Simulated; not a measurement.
# SrO6GeTeSi, PBE: a self-consistent calculation at fixed positions

Program: an electronic-structure code (development build), plane waves with its own PAW datasets. The cell is a crystal's, with a point defect. It was generated, and needn't be a real material.

## Input

Lengths are in Å, energies in eV and positions fractional. Keys for the starting density, mixing and convergence are left out.

```yaml
crystal:
  lattice:
    - [2.852604, 4.648051, -0.069862]
    - [-2.512342, 4.4516, 0.020523]
    - [-0.096421, -0.030388, 5.759942]
  atoms:
    - { symbol: Sr, position: [0.009523, 0.998225, 0.044334] }
    - { symbol: O, position: [0.353146, 0.649061, 0.331568] }
    - { symbol: O, position: [0.027267, 0.348584, 0.327003] }
    - { symbol: O, position: [0.623732, 0.98454, 0.325774] }
    - { symbol: O, position: [0.983917, 0.631453, 0.650947] }
    - { symbol: O, position: [0.62144, 0.3728, 0.711267] }
    - { symbol: O, position: [0.366226, 0.010523, 0.671482] }
    - { symbol: Ge, position: [0.693042, 0.665872, 0.497329] }
    - { symbol: Te, position: [0.282383, 0.342973, 0.514603] }
    - { symbol: Si, position: [0.126818, 0.029118, 0.513944] }
kpoints:
  mp_grid: { grid: [4, 4, 3], shift: [0.5, 0.0, 0.0] }
magnetization:
  spin_polarized: false
scf:
  occupations: { method: fermi_dirac }
  lower_state_search: "off"
hamiltonian:
  pseudopotentials: { kind: paw }
  xc: pbe
basis:
  ecutwfc: 420
```

## Result

- Free energy: -18846.7464 eV per cell, -1884.6746 eV per atom (its zero depends on the PAW datasets)
- Energy extrapolated to zero smearing: -18846.7288 eV per cell
- Valence electrons: 80
- k-points at the start of the run: 24
- Spin: not polarised

Electrons near each atom are the smooth valence density's integral over a sphere (radii in Å: Sr 1.40, O 0.95, Ge 1.40, Te 1.40, Si 1.40). The spheres may overlap, only waves up to 11 Å⁻¹ are summed, and the values aren't ionic charges.

| Atom | Electrons |
|---|---|
| Sr 1 | 8.06 |
| O 2 | 5.73 |
| O 3 | 6.05 |
| O 4 | 5.74 |
| O 5 | 5.98 |
| O 6 | 5.58 |
| O 7 | 6.14 |
| Ge 8 | 14.36 |
| Te 9 | 16.27 |
| Si 10 | 5.86 |

Long-wave Fourier components of the smooth valence density, as its integral over the cell times exp(-iG·r), in electrons:

| h k l | d, Å | Re | Im |
|---|---|---|---|
| 0 0 1 | 5.757 | -36.1 | -0.71 |
| 1 0 0 | 4.767 | -2.06 | -4.22 |
| 1 1 0 | 4.540 | -12.4 | -2.73 |
| 0 1 0 | 4.469 | -6.41 | -0.34 |
| 1 0 -1 | 3.735 | 11.1 | 5.24 |
| 1 0 1 | 3.612 | 9.72 | 0.34 |
| 1 1 -1 | 3.581 | 22.8 | 2.32 |
| 0 1 1 | 3.571 | 17.9 | -4.22 |
| 1 1 1 | 3.550 | 20.9 | 0.43 |
| 0 1 -1 | 3.491 | 13.2 | 1.77 |
| 0 0 2 | 2.879 | 7.73 | -2.82 |
| 2 1 0 | 2.722 | 7.48 | 0.10 |
| 1 -1 0 | 2.676 | 10.7 | 1.12 |
| 1 2 0 | 2.555 | 8.63 | -0.61 |

This state isn't known to be the ground state.
